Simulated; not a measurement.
# Rh8Sr4, a composed functional: a self-consistent calculation at fixed positions

Program: an electronic-structure code (development build), plane waves with its own PAW datasets. The cell is a known structure type with other elements put in, at an estimated volume. It was generated, and needn't be a real material.

## Input

Lengths are in Å, energies in eV and positions fractional. Keys for the starting density, mixing and convergence are left out.

```yaml
crystal:
  lattice:
    - [2.575207, 4.460389, 0.0]
    - [-2.575207, 4.460389, 0.0]
    - [0.0, 0.0, 8.968115]
  atoms:
    - { symbol: Rh, position: [0.167, 0.167, 0.25] }
    - { symbol: Rh, position: [0.833, 0.334, 0.75] }
    - { symbol: Rh, position: [0.666, 0.167, 0.25] }
    - { symbol: Rh, position: [0.833, 0.833, 0.75] }
    - { symbol: Rh, position: [0.167, 0.666, 0.25] }
    - { symbol: Rh, position: [0.334, 0.833, 0.75] }
    - { symbol: Rh, position: [0.0, 0.0, 0.0] }
    - { symbol: Rh, position: [0.0, 0.0, 0.5] }
    - { symbol: Sr, position: [0.3333, 0.3334, 0.939] }
    - { symbol: Sr, position: [0.6666, 0.6667, 0.439] }
    - { symbol: Sr, position: [0.3333, 0.3334, 0.561] }
    - { symbol: Sr, position: [0.6667, 0.6667, 0.061] }
kpoints:
  mp_grid: { grid: [4, 4, 2], shift: [0.0, 0.0, 0.0] }
magnetization:
  spin_polarized: false
scf:
  occupations: { method: gaussian, width: 0.0586 }
  lower_state_search: "off"
hamiltonian:
  pseudopotentials: { kind: paw }
  xc: { exchange: r2scan, correlation: pbe }
basis:
  ecutwfc: 500
```

## Result

- Free energy: -65538.0719 eV per cell, -5461.5060 eV per atom (its zero depends on the PAW datasets)
- Energy extrapolated to zero smearing: -65538.0577 eV per cell
- Valence electrons: 176
- k-points at the start of the run: 14
- Spin: not polarised

Electrons near each atom are the smooth valence density's integral over a sphere (radii in Å: Rh 1.40, Sr 1.40). The spheres may overlap, only waves up to 11 Å⁻¹ are summed, and the values aren't ionic charges.

| Atom | Electrons |
|---|---|
| Rh 1 | 16.53 |
| Rh 2 | 16.53 |
| Rh 3 | 16.53 |
| Rh 4 | 16.53 |
| Rh 5 | 16.53 |
| Rh 6 | 16.53 |
| Rh 7 | 16.44 |
| Rh 8 | 16.44 |
| Sr 9 | 8.32 |
| Sr 10 | 8.32 |
| Sr 11 | 8.32 |
| Sr 12 | 8.32 |

Long-wave Fourier components of the smooth valence density, as the integral over the cell of the density times exp(-iG·r), in electrons:

| h k l | d, Å | Re | Im |
|---|---|---|---|
| 0 0 2 | 4.484 | -35.4 | 0.00 |
| 0 1 0 | 4.460 | 27.4 | 0.00 |
| 1 0 0 | 4.460 | 27.4 | 0.00 |
| 1 1 0 | 4.460 | 27.4 | 0.00 |
| 0 1 1 | 3.994 | -14.6 | 0.00 |
| 0 1 -1 | 3.994 | 14.6 | 0.00 |
| 1 0 1 | 3.994 | -14.6 | 0.00 |
| 1 0 -1 | 3.994 | 14.6 | 0.00 |
| 1 1 1 | 3.994 | 14.6 | 0.00 |
| 1 1 -1 | 3.994 | -14.6 | 0.00 |
| 0 1 2 | 3.162 | 4.43 | 0.00 |
| 0 1 -2 | 3.162 | 4.43 | 0.00 |
| 1 0 2 | 3.162 | 4.43 | 0.00 |
| 1 0 -2 | 3.162 | 4.43 | 0.00 |

This state isn't known to be the ground state.
